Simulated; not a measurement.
# Os2Mo6, PBE: a self-consistent calculation at fixed positions

Program: an electronic-structure code (development build), plane waves with its own PAW datasets. The cell is strained, with displaced atoms. It was generated, and needn't be a real material.

## Input

Lengths are in Å, energies in eV and positions fractional. Keys for the starting density, mixing and convergence are left out.

```yaml
crystal:
  lattice:
    - [5.04994, -0.000366, 0.000525]
    - [-0.000366, 5.050083, 0.000369]
    - [0.000525, 0.000369, 5.049791]
  atoms:
    - { symbol: Os, position: [0.016764, 0.97312, 0.004012] }
    - { symbol: Os, position: [0.479587, 0.509312, 0.509717] }
    - { symbol: Mo, position: [0.25153, 0.011893, 0.497812] }
    - { symbol: Mo, position: [0.505901, 0.744089, 0.986938] }
    - { symbol: Mo, position: [0.757936, 0.987221, 0.480153] }
    - { symbol: Mo, position: [0.505394, 0.228977, 0.031052] }
    - { symbol: Mo, position: [0.009886, 0.494793, 0.749423] }
    - { symbol: Mo, position: [0.014749, 0.526772, 0.236191] }
kpoints:
  mp_grid: { grid: [4, 4, 4], shift: [0.5, 0.5, 0.5] }
magnetization:
  spin_polarized: false
scf:
  occupations: { method: fermi_dirac }
  lower_state_search: "off"
hamiltonian:
  pseudopotentials: { kind: paw }
  xc: pbe
basis:
  ecutwfc: 420
```

## Result

- Free energy: -52504.7803 eV per cell, -6563.0975 eV per atom (its zero depends on the PAW datasets)
- Energy extrapolated to zero smearing: -52504.6603 eV per cell
- Valence electrons: 116
- k-points at the start of the run: 32
- Spin: not polarised

Electrons near each atom are the smooth valence density's integral over a sphere (radii in Å: Os 1.40, Mo 1.40). The spheres may overlap, only waves up to 11 Å⁻¹ are summed, and the values aren't ionic charges.

| Atom | Electrons |
|---|---|
| Os 1 | 15.01 |
| Os 2 | 14.93 |
| Mo 3 | 12.83 |
| Mo 4 | 12.84 |
| Mo 5 | 12.78 |
| Mo 6 | 12.77 |
| Mo 7 | 12.80 |
| Mo 8 | 12.87 |

Long-wave Fourier components of the smooth valence density, as its integral over the cell times exp(-iG·r), in electrons:

| h k l | d, Å | Re | Im |
|---|---|---|---|
| 0 1 0 | 5.050 | 1.00 | 4.59 |
| 1 0 0 | 5.050 | 0.43 | -3.97 |
| 0 0 1 | 5.050 | 0.79 | -2.29 |
| 1 0 1 | 3.571 | 4.36 | 0.98 |
| 1 -1 0 | 3.571 | 3.51 | -0.70 |
| 0 1 1 | 3.571 | 2.54 | -1.14 |
| 1 1 0 | 3.571 | 1.42 | 4.06 |
| 0 1 -1 | 3.571 | 3.72 | 4.06 |
| 1 0 -1 | 3.570 | 2.72 | 0.77 |
| 1 1 1 | 2.916 | 4.09 | 0.22 |
| 1 -1 1 | 2.916 | -5.61 | -3.31 |
| 1 -1 -1 | 2.916 | -0.27 | -4.24 |
| 1 1 -1 | 2.915 | -5.06 | -0.23 |
| 0 2 0 | 2.525 | 26.7 | -2.13 |

This state isn't known to be the ground state.
